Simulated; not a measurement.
# NiLa2In8, PBE: a self-consistent calculation at fixed positions

Program: an electronic-structure code (development build), plane waves with its own PAW datasets. The cell is a known structure type with other elements put in, then strained and with its atoms displaced. It was generated, and needn't be a real material.

## Input

Lengths are in Å, energies in eV and positions fractional. Keys for the starting density, mixing and convergence are left out.

```yaml
crystal:
  lattice:
    - [4.725586, -0.027741, 0.002185]
    - [-0.027741, 4.726262, -0.05463]
    - [0.005741, -0.143539, 12.212157]
  atoms:
    - { symbol: Ni, position: [0.034353, 0.018006, 0.979182] }
    - { symbol: La, position: [0.041348, 0.973404, 0.298768] }
    - { symbol: La, position: [0.966229, 0.015592, 0.703634] }
    - { symbol: In, position: [0.456219, 0.994401, 0.494228] }
    - { symbol: In, position: [0.994362, 0.597691, 0.503174] }
    - { symbol: In, position: [0.505866, 0.016699, 0.120279] }
    - { symbol: In, position: [0.97634, 0.530428, 0.110763] }
    - { symbol: In, position: [0.485504, 0.968089, 0.860287] }
    - { symbol: In, position: [0.04817, 0.527135, 0.864692] }
    - { symbol: In, position: [0.488801, 0.546014, 0.292128] }
    - { symbol: In, position: [0.497156, 0.493802, 0.692785] }
kpoints:
  mp_grid: { grid: [4, 4, 2], shift: [0.5, 0.0, 0.0] }
magnetization:
  spin_polarized: false
scf:
  occupations: { method: fermi_dirac }
  lower_state_search: "off"
hamiltonian:
  pseudopotentials: { kind: paw }
  xc: pbe
basis:
  ecutwfc: 420
```

## Result

- Free energy: -63125.0983 eV per cell, -5738.6453 eV per atom (its zero depends on the PAW datasets)
- Energy extrapolated to zero smearing: -63125.0175 eV per cell
- Valence electrons: 144
- k-points at the start of the run: 16
- Spin: not polarised

Electrons near each atom are the smooth valence density's integral over a sphere (radii in Å: Ni 1.38, La 1.40, In 1.40). The spheres may overlap, only waves up to 11 Å⁻¹ are summed, and the values aren't ionic charges.

| Atom | Electrons |
|---|---|
| Ni 1 | 17.46 |
| La 2 | 8.36 |
| La 3 | 8.37 |
| In 4 | 11.48 |
| In 5 | 11.49 |
| In 6 | 11.47 |
| In 7 | 11.45 |
| In 8 | 11.59 |
| In 9 | 11.58 |
| In 10 | 11.52 |
| In 11 | 11.52 |

Long-wave Fourier components of the smooth valence density, as its integral over the cell times exp(-iG·r), in electrons:

| h k l | d, Å | Re | Im |
|---|---|---|---|
| 0 0 1 | 12.210 | 13.7 | 4.21 |
| 0 0 2 | 6.105 | 5.72 | 3.13 |
| 1 0 0 | 4.725 | 8.88 | -9.12 |
| 0 1 0 | 4.725 | 11.9 | 12.0 |
| 0 1 -1 | 4.442 | 12.6 | -6.68 |
| 1 0 1 | 4.408 | 18.2 | 1.17 |
| 1 0 -1 | 4.406 | 16.5 | -4.75 |
| 0 1 1 | 4.372 | 17.9 | -4.33 |
| 0 0 3 | 4.070 | -6.75 | 1.76 |
| 0 1 -2 | 3.780 | 23.9 | -4.86 |
| 1 0 2 | 3.738 | 29.4 | 0.62 |
| 1 0 -2 | 3.735 | 13.8 | -7.83 |
| 0 1 2 | 3.695 | 15.3 | 7.32 |
| 1 -1 0 | 3.361 | -8.11 | -7.65 |

This state isn't known to be the ground state.
